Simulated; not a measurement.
# I3BO3, a composed functional: a self-consistent calculation at fixed positions

Program: an electronic-structure code (development build), plane waves with its own PAW datasets. The cell is a known structure type with other elements put in, at an estimated volume. It was generated, and needn't be a real material.

## Input

Lengths are in Å, energies in eV and positions fractional. Keys for the starting density, mixing and convergence are left out.

```yaml
crystal:
  lattice:
    - [6.057535, 3.49732, 1.382932]
    - [-6.057535, 3.49732, 1.382932]
    - [0.0, -6.99464, 1.382932]
  atoms:
    - { symbol: I, position: [0.5005, 0.4995, 0.0] }
    - { symbol: I, position: [0.0, 0.5005, 0.4995] }
    - { symbol: I, position: [0.4995, 0.0, 0.5005] }
    - { symbol: B, position: [0.0, 0.0, 0.0] }
    - { symbol: O, position: [0.862, 0.138, 0.0] }
    - { symbol: O, position: [0.0, 0.862, 0.138] }
    - { symbol: O, position: [0.138, 0.0, 0.862] }
kpoints:
  mp_grid: { grid: [5, 5, 5], shift: [0.5, 0.5, 0.5] }
magnetization:
  spin_polarized: false
scf:
  occupations: { method: fermi_dirac }
  lower_state_search: "off"
hamiltonian:
  pseudopotentials: { kind: paw }
  xc: { exchange: { slater: 0.65, rpw86: 0.35 }, correlation: pbe }
basis:
  ecutwfc: 420
```

## Result

- Free energy: -23980.2113 eV per cell, -3425.7445 eV per atom (its zero depends on the PAW datasets)
- Energy extrapolated to zero smearing: -23980.1017 eV per cell
- Valence electrons: 72
- k-points at the start of the run: 19
- Spin: not polarised

Electrons near each atom are the smooth valence density's integral over a sphere (radii in Å: I 1.40, B 1.15, O 0.95). The spheres may overlap, only waves up to 11 Å⁻¹ are summed, and the values aren't ionic charges.

| Atom | Electrons |
|---|---|
| I 1 | 14.74 |
| I 2 | 14.74 |
| I 3 | 14.74 |
| B 4 | 2.76 |
| O 5 | 5.40 |
| O 6 | 5.40 |
| O 7 | 5.40 |

Long-wave Fourier components of the smooth valence density, as its integral over the cell times exp(-iG·r), in electrons:

| h k l | d, Å | Re | Im |
|---|---|---|---|
| 1 0 -1 | 6.058 | -5.99 | 3.21 |
| 0 1 -1 | 6.058 | -5.99 | -3.21 |
| 1 -1 0 | 6.058 | -5.99 | -3.21 |
| 0 0 1 | 3.858 | 0.98 | 0.00 |
| 0 1 0 | 3.858 | 0.98 | 0.00 |
| 1 0 0 | 3.858 | 0.98 | 0.00 |
| 1 1 -2 | 3.497 | -13.3 | 0.00 |
| 2 -1 -1 | 3.497 | -13.3 | 0.00 |
| 1 -2 1 | 3.497 | -13.3 | 0.00 |
| 1 1 -1 | 3.254 | 36.2 | 0.00 |
| 1 -1 1 | 3.254 | 36.2 | 0.00 |
| 1 -1 -1 | 3.254 | 36.2 | 0.00 |
| 2 0 -2 | 3.029 | 25.7 | 10.1 |
| 0 2 -2 | 3.029 | 25.7 | -10.1 |

This state isn't known to be the ground state.
